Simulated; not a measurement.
# Cd2Ge2Li4S8, r2SCAN: a self-consistent calculation at fixed positions

Program: an electronic-structure code (development build), plane waves with its own PAW datasets. The cell is a slab in vacuum. It was generated, and needn't be a real material.

## Input

Lengths are in Å, energies in eV and positions fractional. Keys for the starting density, mixing and convergence are left out.

```yaml
crystal:
  lattice:
    - [7.005996, 0.0, 0.0]
    - [0.003887, 6.515229, 0.0]
    - [0.0, 0.0, 23.21099705]
  atoms:
    - { symbol: Cd, position: [0.843589, 0.373131, 0.36962031] }
    - { symbol: Cd, position: [0.154576, 0.877719, 0.54328239] }
    - { symbol: Ge, position: [0.832822, 0.385064, 0.53796997] }
    - { symbol: Ge, position: [0.180228, 0.861739, 0.36620573] }
    - { symbol: Li, position: [0.675691, 0.887719, 0.62332426] }
    - { symbol: Li, position: [0.33356, 0.384799, 0.62124438] }
    - { symbol: Li, position: [0.664541, 0.875309, 0.4477924] }
    - { symbol: Li, position: [0.313039, 0.371587, 0.45262335] }
    - { symbol: S, position: [0.853302, 0.788265, 0.37083761] }
    - { symbol: S, position: [0.11706, 0.275811, 0.54413987] }
    - { symbol: S, position: [0.68385, 0.263644, 0.61299886] }
    - { symbol: S, position: [0.317508, 0.739493, 0.63379428] }
    - { symbol: S, position: [0.654796, 0.245953, 0.46917564] }
    - { symbol: S, position: [0.315175, 0.767984, 0.44362498] }
    - { symbol: S, position: [0.816464, 0.693652, 0.53646429] }
    - { symbol: S, position: [0.186777, 0.224427, 0.37215615] }
kpoints:
  mp_grid: { grid: [3, 3, 1], shift: [0.5, 0.0, 0.0] }
magnetization:
  spin_polarized: false
scf:
  occupations: { method: gaussian, width: 0.0269 }
  lower_state_search: "off"
hamiltonian:
  pseudopotentials: { kind: paw }
  xc: r2scan
efield:
  axis: 3
  dipole_correction: true
  amplitude: -0.141
basis:
  ecutwfc: 500
```

## Result

- Free energy: -33218.6472 eV per cell, -2076.1654 eV per atom (its zero depends on the PAW datasets)
- Energy extrapolated to zero smearing: -33218.6459 eV per cell
- Valence electrons: 128
- k-points at the start of the run: 5
- Spin: not polarised

Electrons near each atom are the smooth valence density's integral over a sphere (radii in Å: Cd 1.40, Ge 1.40, Li 1.40, S 1.32). The spheres may overlap, only waves up to 11 Å⁻¹ are summed, and the values aren't ionic charges.

| Atom | Electrons |
|---|---|
| Cd 1 | 18.49 |
| Cd 2 | 18.61 |
| Ge 3 | 13.79 |
| Ge 4 | 12.98 |
| Li 5 | 2.47 |
| Li 6 | 2.65 |
| Li 7 | 2.77 |
| Li 8 | 2.75 |
| S 9 | 5.24 |
| S 10 | 5.47 |
| S 11 | 5.36 |
| S 12 | 5.16 |
| S 13 | 5.34 |
| S 14 | 5.41 |
| S 15 | 5.58 |
| S 16 | 5.27 |

Long-wave Fourier components of the smooth valence density, as the integral over the cell of the density times exp(-iG·r), in electrons:

| h k l | d, Å | Re | Im |
|---|---|---|---|
| 0 0 1 | 23.211 | -105 | -14.3 |
| 0 0 2 | 11.605 | 49.9 | 14.4 |
| 0 0 3 | 7.737 | 3.25 | 2.85 |
| 1 0 0 | 7.006 | 29.3 | -0.39 |
| 1 0 1 | 6.707 | -21.1 | -11.7 |
| 1 0 -1 | 6.707 | -26.9 | 12.2 |
| 0 1 0 | 6.515 | -1.53 | 0.52 |
| 0 1 1 | 6.273 | -2.18 | 0.91 |
| 0 1 -1 | 6.273 | 3.89 | -1.90 |
| 1 0 2 | 5.998 | 7.51 | 11.7 |
| 1 0 -2 | 5.998 | 15.4 | -12.1 |
| 0 0 4 | 5.803 | -27.4 | -27.6 |
| 0 1 2 | 5.681 | 4.79 | -1.60 |
| 0 1 -2 | 5.681 | -3.29 | 2.96 |

This state isn't known to be the ground state.
